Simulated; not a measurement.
# MnNbTe6, a composed functional: a self-consistent calculation at fixed positions

Program: an electronic-structure code (development build), plane waves with its own PAW datasets. The cell is a known structure type with other elements put in, then strained and with its atoms displaced. It was generated, and needn't be a real material.

## Input

Lengths are in Å, energies in eV and positions fractional. Keys for the starting density, mixing and convergence are left out.

```yaml
crystal:
  lattice:
    - [7.188955, -0.002622, -0.021332]
    - [-3.596749, 6.220961, -0.010661]
    - [-0.017499, -4.168378, 6.62768]
  atoms:
    - { symbol: Mn, position: [0.494623, 0.00343, 0.50265] }
    - { symbol: Nb, position: [0.997816, 0.98189, 0.990799] }
    - { symbol: Te, position: [0.355451, 0.468971, 0.243154] }
    - { symbol: Te, position: [0.764244, 0.084649, 0.224846] }
    - { symbol: Te, position: [0.132925, 0.911293, 0.245733] }
    - { symbol: Te, position: [0.666155, 0.530395, 0.758221] }
    - { symbol: Te, position: [0.246779, 0.905116, 0.759983] }
    - { symbol: Te, position: [0.859066, 0.108531, 0.750752] }
kpoints:
  mp_grid: { grid: [3, 4, 3], shift: [0.0, 0.5, 0.5] }
magnetization:
  spin_polarized: false
scf:
  occupations: { method: fermi_dirac }
  lower_state_search: "off"
hamiltonian:
  pseudopotentials: { kind: paw }
  xc: { exchange: r2scan, correlation: pbesol }
basis:
  ecutwfc: 500
```

## Result

- Free energy: -50500.1007 eV per cell, -6312.5126 eV per atom (its zero depends on the PAW datasets)
- Energy extrapolated to zero smearing: -50499.8959 eV per cell
- Valence electrons: 124
- k-points at the start of the run: 18
- Spin: not polarised

Electrons near each atom are the smooth valence density's integral over a sphere (radii in Å: Mn 1.40, Nb 1.40, Te 1.40). The spheres may overlap, only waves up to 11 Å⁻¹ are summed, and the values aren't ionic charges.

| Atom | Electrons |
|---|---|
| Mn 1 | 13.99 |
| Nb 2 | 11.56 |
| Te 3 | 14.01 |
| Te 4 | 14.06 |
| Te 5 | 14.08 |
| Te 6 | 14.12 |
| Te 7 | 14.06 |
| Te 8 | 14.01 |

Long-wave Fourier components of the smooth valence density, as its integral over the cell times exp(-iG·r), in electrons:

| h k l | d, Å | Re | Im |
|---|---|---|---|
| 0 0 1 | 6.613 | 2.25 | 1.03 |
| 0 1 -1 | 5.946 | 2.82 | 1.52 |
| 1 -1 0 | 5.943 | 5.74 | -2.03 |
| 1 0 0 | 5.923 | 1.33 | 1.13 |
| 1 0 -1 | 5.291 | 38.5 | 1.25 |
| 1 -1 1 | 5.269 | 37.8 | -4.35 |
| 0 1 0 | 5.253 | 40.7 | 0.22 |
| 0 1 -2 | 3.891 | 8.18 | 3.06 |
| 1 -1 -1 | 3.883 | 6.83 | 4.62 |
| 1 0 1 | 3.863 | 6.73 | 1.88 |
| 2 -1 0 | 3.594 | -10.8 | 0.09 |
| 1 -2 1 | 3.593 | -3.90 | -3.03 |
| 1 1 -1 | 3.591 | -10.6 | 2.70 |
| 1 0 -2 | 3.358 | -8.85 | -1.61 |

This state isn't known to be the ground state.
